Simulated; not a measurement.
# SnPt2, a composed functional: a self-consistent calculation at fixed positions

Program: an electronic-structure code (development build), plane waves with its own PAW datasets. The cell is disordered. It was generated, and needn't be a real material.

## Input

Lengths are in Å, energies in eV and positions fractional. Keys for the starting density, mixing and convergence are left out.

```yaml
crystal:
  lattice:
    - [3.60703, -1.779853, 0.560078]
    - [0.681121, 4.275976, 0.105305]
    - [0.381453, -0.66121, 5.553954]
  atoms:
    - { symbol: Sn, position: [0.572808, 0.667145, 0.188882] }
    - { symbol: Pt, position: [0.243513, 0.816542, 0.783747] }
    - { symbol: Pt, position: [0.940317, 0.212069, 0.499201] }
kpoints:
  mp_grid: { grid: [5, 4, 4], shift: [0.0, 0.5, 0.5] }
magnetization:
  spin_polarized: false
scf:
  occupations: { method: fermi_dirac }
  lower_state_search: "off"
hamiltonian:
  pseudopotentials: { kind: paw }
  xc:
    exchange: { pbe: { weight: 1.0, kappa: 0.627, mu: 0.1622 } }
    correlation: lda
basis:
  ecutwfc: 420
```

## Result

- Free energy: -31065.4453 eV per cell, -10355.1484 eV per atom (its zero depends on the PAW datasets)
- Energy extrapolated to zero smearing: -31065.3994 eV per cell
- Valence electrons: 50
- k-points at the start of the run: 40
- Spin: not polarised

Electrons near each atom are the smooth valence density's integral over a sphere (radii in Å: Sn 1.40, Pt 1.40). The spheres may overlap, only waves up to 11 Å⁻¹ are summed, and the values aren't ionic charges.

| Atom | Electrons |
|---|---|
| Sn 1 | 11.94 |
| Pt 2 | 16.61 |
| Pt 3 | 16.61 |

Long-wave Fourier components of the smooth valence density, as its integral over the cell times exp(-iG·r), in electrons:

| h k l | d, Å | Re | Im |
|---|---|---|---|
| 0 0 1 | 5.430 | -7.81 | 4.31 |
| 0 1 0 | 4.145 | 3.75 | 7.96 |
| 1 0 0 | 3.777 | 4.07 | -4.01 |
| 1 0 1 | 3.514 | 1.38 | 2.35 |
| 0 1 -1 | 3.311 | 0.22 | 7.96 |
| 1 -1 0 | 3.285 | -4.84 | 11.3 |
| 0 1 1 | 3.279 | -6.96 | 25.1 |
| 1 -1 1 | 3.121 | 11.3 | -26.7 |
| 1 0 -1 | 2.806 | -24.9 | -11.2 |
| 0 0 2 | 2.715 | -4.44 | -0.92 |
| 1 -1 -1 | 2.578 | -6.05 | 5.02 |
| 1 0 2 | 2.502 | 18.1 | 13.7 |
| 1 1 0 | 2.470 | 13.7 | -17.1 |
| 1 1 1 | 2.385 | -6.02 | 11.0 |

This state isn't known to be the ground state.
